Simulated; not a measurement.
# Os2Be6, a composed functional: a self-consistent calculation at fixed positions

Program: an electronic-structure code (development build), plane waves with its own PAW datasets. The cell is a known structure type with other elements put in, at an estimated volume. It was generated, and needn't be a real material.

## Input

Lengths are in Å, energies in eV and positions fractional. Keys for the starting density, mixing and convergence are left out.

```yaml
crystal:
  lattice:
    - [4.330394, 0.0, 0.0]
    - [0.0, 4.330394, 0.0]
    - [0.0, 0.0, 4.330394]
  atoms:
    - { symbol: Os, position: [0.0, 0.0, 0.0] }
    - { symbol: Os, position: [0.5, 0.5, 0.5] }
    - { symbol: Be, position: [0.25, 0.0, 0.5] }
    - { symbol: Be, position: [0.5, 0.75, 0.0] }
    - { symbol: Be, position: [0.75, 0.0, 0.5] }
    - { symbol: Be, position: [0.5, 0.25, 0.0] }
    - { symbol: Be, position: [0.0, 0.5, 0.75] }
    - { symbol: Be, position: [0.0, 0.5, 0.25] }
kpoints:
  mp_grid: { grid: [4, 4, 4], shift: [0.0, 0.0, 0.0] }
magnetization:
  spin_polarized: false
scf:
  occupations: { method: tetrahedron }
  lower_state_search: "off"
hamiltonian:
  pseudopotentials: { kind: paw }
  xc: { exchange: { pbe: 0.64, slater: 0.36 }, correlation: pbe }
basis:
  ecutwfc: 420
```

## Result

- Free energy: -23053.2862 eV per cell, -2881.6608 eV per atom (its zero depends on the PAW datasets)
- Valence electrons: 44
- k-points at the start of the run: 10
- Spin: not polarised

Electrons near each atom are the smooth valence density's integral over a sphere (radii in Å: Os 1.40, Be 1.31). The spheres may overlap, only waves up to 11 Å⁻¹ are summed, and the values aren't ionic charges.

| Atom | Electrons |
|---|---|
| Os 1 | 15.13 |
| Os 2 | 15.13 |
| Be 3 | 2.33 |
| Be 4 | 2.33 |
| Be 5 | 2.33 |
| Be 6 | 2.33 |
| Be 7 | 2.33 |
| Be 8 | 2.33 |

Long-wave Fourier components of the smooth valence density, as its integral over the cell times exp(-iG·r), in electrons:

| h k l | d, Å | Re | Im |
|---|---|---|---|
| 0 1 1 | 3.062 | 17.4 | 0.00 |
| 0 1 -1 | 3.062 | 17.4 | 0.00 |
| 1 0 1 | 3.062 | 17.4 | 0.00 |
| 1 0 -1 | 3.062 | 17.4 | 0.00 |
| 1 1 0 | 3.062 | 17.4 | 0.00 |
| 1 -1 0 | 3.062 | 17.4 | 0.00 |
| 0 0 2 | 2.165 | 11.9 | 0.00 |
| 0 2 0 | 2.165 | 11.9 | 0.00 |
| 2 0 0 | 2.165 | 11.9 | 0.00 |
| 0 1 2 | 1.937 | 0.09 | 0.00 |
| 0 1 -2 | 1.937 | 0.09 | 0.00 |
| 0 2 1 | 1.937 | -0.09 | 0.00 |
| 0 2 -1 | 1.937 | -0.09 | 0.00 |
| 1 0 2 | 1.937 | -0.09 | 0.00 |

This state isn't known to be the ground state.
